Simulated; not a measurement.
# Bi6Ba4, PBE: a self-consistent calculation at fixed positions

Program: an electronic-structure code (development build), plane waves with its own PAW datasets. The cell is strained, with displaced atoms. It was generated, and needn't be a real material.

## Input

Lengths are in Å, energies in eV and positions fractional. Keys for the starting density, mixing and convergence are left out.

```yaml
crystal:
  lattice:
    - [2.380243, 3.916908, 5.020366]
    - [9.384356, -0.191376, 0.219115]
    - [2.153289, 4.004522, -4.98093]
  atoms:
    - { symbol: Bi, position: [0.008522, 0.034245, 0.97826] }
    - { symbol: Bi, position: [0.941421, 0.532981, 0.971088] }
    - { symbol: Bi, position: [0.684265, 0.369101, 0.739891] }
    - { symbol: Bi, position: [0.712944, 0.938455, 0.662467] }
    - { symbol: Bi, position: [0.327632, 0.075422, 0.303655] }
    - { symbol: Bi, position: [0.287591, 0.609016, 0.252807] }
    - { symbol: Ba, position: [0.696885, 0.2805, 0.234213] }
    - { symbol: Ba, position: [0.754644, 0.749988, 0.262099] }
    - { symbol: Ba, position: [0.255424, 0.220441, 0.78461] }
    - { symbol: Ba, position: [0.333506, 0.733769, 0.741149] }
kpoints:
  mp_grid: { grid: [3, 3, 3], shift: [0.0, 0.0, 0.5] }
magnetization:
  spin_polarized: false
scf:
  occupations: { method: fermi_dirac }
  lower_state_search: "off"
hamiltonian:
  pseudopotentials: { kind: paw }
  xc: pbe
basis:
  ecutwfc: 420
```

## Result

- Free energy: -98183.0428 eV per cell, -9818.3043 eV per atom (its zero depends on the PAW datasets)
- Energy extrapolated to zero smearing: -98182.9564 eV per cell
- Valence electrons: 130
- k-points at the start of the run: 14
- Spin: not polarised

Electrons near each atom are the smooth valence density's integral over a sphere (radii in Å: Bi 1.40, Ba 1.40). The spheres may overlap, only waves up to 11 Å⁻¹ are summed, and the values aren't ionic charges.

| Atom | Electrons |
|---|---|
| Bi 1 | 12.95 |
| Bi 2 | 12.86 |
| Bi 3 | 12.97 |
| Bi 4 | 12.89 |
| Bi 5 | 12.96 |
| Bi 6 | 12.91 |
| Ba 7 | 7.42 |
| Ba 8 | 7.40 |
| Ba 9 | 7.46 |
| Ba 10 | 7.38 |

Long-wave Fourier components of the smooth valence density, as its integral over the cell times exp(-iG·r), in electrons:

| h k l | d, Å | Re | Im |
|---|---|---|---|
| 0 1 0 | 8.233 | 3.99 | -2.32 |
| 1 1 0 | 6.318 | 3.43 | -1.72 |
| 0 0 1 | 6.300 | 14.7 | 2.64 |
| 1 0 0 | 6.202 | 1.34 | 4.82 |
| 0 1 1 | 6.132 | -1.31 | -1.52 |
| 1 0 -1 | 4.996 | 43.4 | -3.40 |
| 1 1 1 | 4.563 | 6.56 | -3.29 |
| 1 1 -1 | 4.366 | 3.04 | -10.8 |
| 0 1 -1 | 4.332 | -14.1 | -4.23 |
| 1 2 0 | 4.319 | -20.4 | -6.46 |
| 1 -1 0 | 4.209 | -4.06 | -5.30 |
| 1 -1 -1 | 4.183 | 5.46 | -7.91 |
| 0 2 1 | 4.170 | -16.7 | -9.25 |
| 0 2 0 | 4.116 | 13.5 | -10.6 |

This state isn't known to be the ground state.
